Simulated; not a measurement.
# Mg2NaAs2, r2SCAN: a self-consistent calculation at fixed positions

Program: an electronic-structure code (development build), plane waves with its own PAW datasets. The cell is a crystal's, with a point defect. It was generated, and needn't be a real material.

## Input

Lengths are in Å, energies in eV and positions fractional. Keys for the starting density, mixing and convergence are left out.

```yaml
crystal:
  lattice:
    - [4.383666, 0.065234, 0.069752]
    - [0.065234, 4.518141, 0.028233]
    - [0.112594, 0.045574, 6.967403]
  atoms:
    - { symbol: Mg, position: [0.001568, 0.99928, 0.004464] }
    - { symbol: Mg, position: [0.491875, 0.505449, 0.005232] }
    - { symbol: Na, position: [0.49009, 0.003129, 0.65958] }
    - { symbol: As, position: [0.521863, 0.989217, 0.222762] }
    - { symbol: As, position: [0.993899, 0.491422, 0.779886] }
kpoints:
  mp_grid: { grid: [4, 4, 3], shift: [0.0, 0.0, 0.5] }
magnetization:
  spin_polarized: false
scf:
  occupations: { method: methfessel_paxton, width: 0.2049 }
  lower_state_search: "off"
hamiltonian:
  pseudopotentials: { kind: paw }
  xc: r2scan
basis:
  ecutwfc: 500
```

## Result

- Free energy: -15072.8200 eV per cell, -3014.5640 eV per atom (its zero depends on the PAW datasets)
- Energy extrapolated to zero smearing: -15072.8137 eV per cell
- Valence electrons: 59
- k-points at the start of the run: 26
- Spin: not polarised

Electrons near each atom are the smooth valence density's integral over a sphere (radii in Å: Mg 1.40, Na 1.40, As 1.40). The spheres may overlap, only waves up to 11 Å⁻¹ are summed, and the values aren't ionic charges.

| Atom | Electrons |
|---|---|
| Mg 1 | 8.99 |
| Mg 2 | 8.98 |
| Na 3 | 8.20 |
| As 4 | 14.02 |
| As 5 | 14.06 |

Long-wave Fourier components of the smooth valence density, as its integral over the cell times exp(-iG·r), in electrons:

| h k l | d, Å | Re | Im |
|---|---|---|---|
| 0 0 1 | 6.964 | 18.7 | 6.33 |
| 0 1 0 | 4.516 | 7.49 | 0.34 |
| 1 0 0 | 4.381 | -7.32 | 1.20 |
| 0 1 1 | 3.810 | -2.50 | -16.3 |
| 0 1 -1 | 3.769 | -5.52 | 17.0 |
| 1 0 1 | 3.762 | 5.53 | 16.7 |
| 1 0 -1 | 3.656 | 2.52 | -16.2 |
| 0 0 2 | 3.482 | -8.53 | -6.83 |
| 1 1 0 | 3.191 | -13.3 | -0.45 |
| 1 -1 0 | 3.100 | -12.8 | 2.22 |
| 1 1 1 | 2.937 | 15.8 | -5.75 |
| 1 1 -1 | 2.867 | 12.0 | 6.04 |
| 1 -1 1 | 2.847 | 16.0 | -4.86 |
| 1 -1 -1 | 2.817 | 11.5 | 7.14 |

This state isn't known to be the ground state.
